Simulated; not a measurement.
# O6V4, PBE: a self-consistent calculation at fixed positions

Program: an electronic-structure code (development build), plane waves with its own PAW datasets. The cell matches entry 1539770 of the Crystallography Open Database, at 1.000 times its volume per atom.

## Input

Lengths are in Å, energies in eV and positions fractional. Keys for the starting density, mixing and convergence are left out.

```yaml
crystal:
  lattice:
    - [4.3, 2.501, 0.0]
    - [4.3, -2.501, 0.0]
    - [5.57146, 0.0, -4.64691]
  atoms:
    - { symbol: O, position: [0.193, 0.503, 0.245] }
    - { symbol: O, position: [0.497, 0.807, 0.255] }
    - { symbol: O, position: [0.807, 0.497, 0.755] }
    - { symbol: O, position: [0.503, 0.193, 0.745] }
    - { symbol: O, position: [0.191, 0.809, 0.75] }
    - { symbol: O, position: [0.809, 0.191, 0.25] }
    - { symbol: V, position: [0.7717, 0.7701, 0.9553] }
    - { symbol: V, position: [0.2299, 0.2283, 0.5447] }
    - { symbol: V, position: [0.2283, 0.2299, 0.0447] }
    - { symbol: V, position: [0.7701, 0.7717, 0.4553] }
kpoints:
  mp_grid: { grid: [5, 5, 4], shift: [0.5, 0.5, 0.5] }
magnetization:
  spin_polarized: false
scf:
  occupations: { method: cold, width: 0.0348 }
  lower_state_search: "off"
hamiltonian:
  pseudopotentials: { kind: paw }
  xc: pbe
total_charge: 1
basis:
  ecutwfc: 420
```

## Result

- Free energy: -15065.0588 eV per cell, -1506.5059 eV per atom (its zero depends on the PAW datasets)
- Energy extrapolated to zero smearing: -15065.0587 eV per cell
- Valence electrons: 87
- k-points at the start of the run: 30
- Spin: not polarised

Electrons near each atom are the smooth valence density's integral over a sphere (radii in Å: O 0.95, V 1.40). The spheres may overlap, only waves up to 11 Å⁻¹ are summed, and the values aren't ionic charges.

| Atom | Electrons |
|---|---|
| O 1 | 5.69 |
| O 2 | 5.69 |
| O 3 | 5.69 |
| O 4 | 5.69 |
| O 5 | 6.19 |
| O 6 | 6.19 |
| V 7 | 14.18 |
| V 8 | 14.18 |
| V 9 | 14.18 |
| V 10 | 14.18 |

Long-wave Fourier components of the smooth valence density, as its integral over the cell times exp(-iG·r), in electrons:

| h k l | d, Å | Re | Im |
|---|---|---|---|
| 1 0 1 | 4.109 | 0.22 | 0.00 |
| 0 1 1 | 4.109 | -0.22 | 0.00 |
| 1 0 0 | 3.703 | 2.12 | 0.00 |
| 0 1 0 | 3.703 | 2.12 | 0.00 |
| 1 1 2 | 3.603 | -37.5 | 0.00 |
| 1 1 0 | 2.754 | -27.2 | 0.00 |
| 0 1 2 | 2.690 | -10.9 | 0.00 |
| 1 0 2 | 2.690 | -10.9 | 0.00 |
| 1 -1 0 | 2.501 | 17.2 | 0.00 |
| 2 1 2 | 2.486 | -6.74 | 0.00 |
| 1 2 2 | 2.486 | -6.74 | 0.00 |
| 0 1 -1 | 2.362 | -0.52 | 0.00 |
| 1 0 -1 | 2.362 | 0.52 | 0.00 |
| 0 0 2 | 2.324 | 1.12 | 0.00 |

This state isn't known to be the ground state.
